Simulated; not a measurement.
# Bi4N4Si2, r2SCAN: a self-consistent calculation at fixed positions

Program: an electronic-structure code (development build), plane waves with its own PAW datasets. The cell is a known structure type with other elements put in, at an estimated volume. It was generated, and needn't be a real material.

## Input

Lengths are in Å, energies in eV and positions fractional. Keys for the starting density, mixing and convergence are left out.

```yaml
crystal:
  lattice:
    - [5.572911, 3.441456, 0.0]
    - [5.572911, -3.441456, 0.0]
    - [0.0, 0.0, -6.111334]
  atoms:
    - { symbol: Bi, position: [0.317, 0.031, 0.647] }
    - { symbol: Bi, position: [0.683, 0.969, 0.147] }
    - { symbol: Bi, position: [0.969, 0.683, 0.647] }
    - { symbol: Bi, position: [0.031, 0.317, 0.147] }
    - { symbol: "N", position: [0.343, 0.059, 0.303] }
    - { symbol: "N", position: [0.657, 0.941, 0.803] }
    - { symbol: "N", position: [0.941, 0.657, 0.303] }
    - { symbol: "N", position: [0.059, 0.343, 0.803] }
    - { symbol: Si, position: [0.27, 0.73, 0.77] }
    - { symbol: Si, position: [0.73, 0.27, 0.27] }
kpoints:
  mp_grid: { grid: [3, 3, 3], shift: [0.0, 0.0, 0.5] }
magnetization:
  spin_polarized: false
scf:
  occupations: { method: gaussian, width: 0.0492 }
  lower_state_search: "off"
hamiltonian:
  pseudopotentials: { kind: paw }
  xc: r2scan
total_charge: -1
basis:
  ecutwfc: 500
```

## Result

- Free energy: -52436.5339 eV per cell, -5243.6534 eV per atom (its zero depends on the PAW datasets)
- Energy extrapolated to zero smearing: -52436.5269 eV per cell
- Valence electrons: 89
- k-points at the start of the run: 8
- Spin: not polarised

Electrons near each atom are the smooth valence density's integral over a sphere (radii in Å: Bi 1.40, N 1.02, Si 1.40). The spheres may overlap, only waves up to 11 Å⁻¹ are summed, and the values aren't ionic charges.

| Atom | Electrons |
|---|---|
| Bi 1 | 13.16 |
| Bi 2 | 13.16 |
| Bi 3 | 13.16 |
| Bi 4 | 13.16 |
| N 5 | 4.82 |
| N 6 | 4.82 |
| N 7 | 4.82 |
| N 8 | 4.82 |
| Si 9 | 3.77 |
| Si 10 | 3.77 |

Long-wave Fourier components of the smooth valence density, as its integral over the cell times exp(-iG·r), in electrons:

| h k l | d, Å | Re | Im |
|---|---|---|---|
| 0 1 0 | 5.856 | 16.7 | 0.00 |
| 1 0 0 | 5.856 | 16.7 | 0.00 |
| 1 1 0 | 5.573 | -36.5 | 0.00 |
| 0 1 1 | 4.228 | -12.4 | -9.75 |
| 0 1 -1 | 4.228 | 12.4 | -9.75 |
| 1 0 1 | 4.228 | 12.4 | 9.75 |
| 1 0 -1 | 4.228 | -12.4 | 9.75 |
| 1 -1 0 | 3.442 | -14.4 | 0.00 |
| 1 2 0 | 3.269 | -28.7 | 0.00 |
| 2 1 0 | 3.269 | -28.7 | 0.00 |
| 0 0 2 | 3.056 | -22.4 | -21.6 |
| 1 -1 1 | 2.999 | 11.1 | 22.9 |
| 1 -1 -1 | 2.999 | -11.1 | 22.9 |
| 0 2 0 | 2.928 | 4.13 | 0.00 |

This state isn't known to be the ground state.
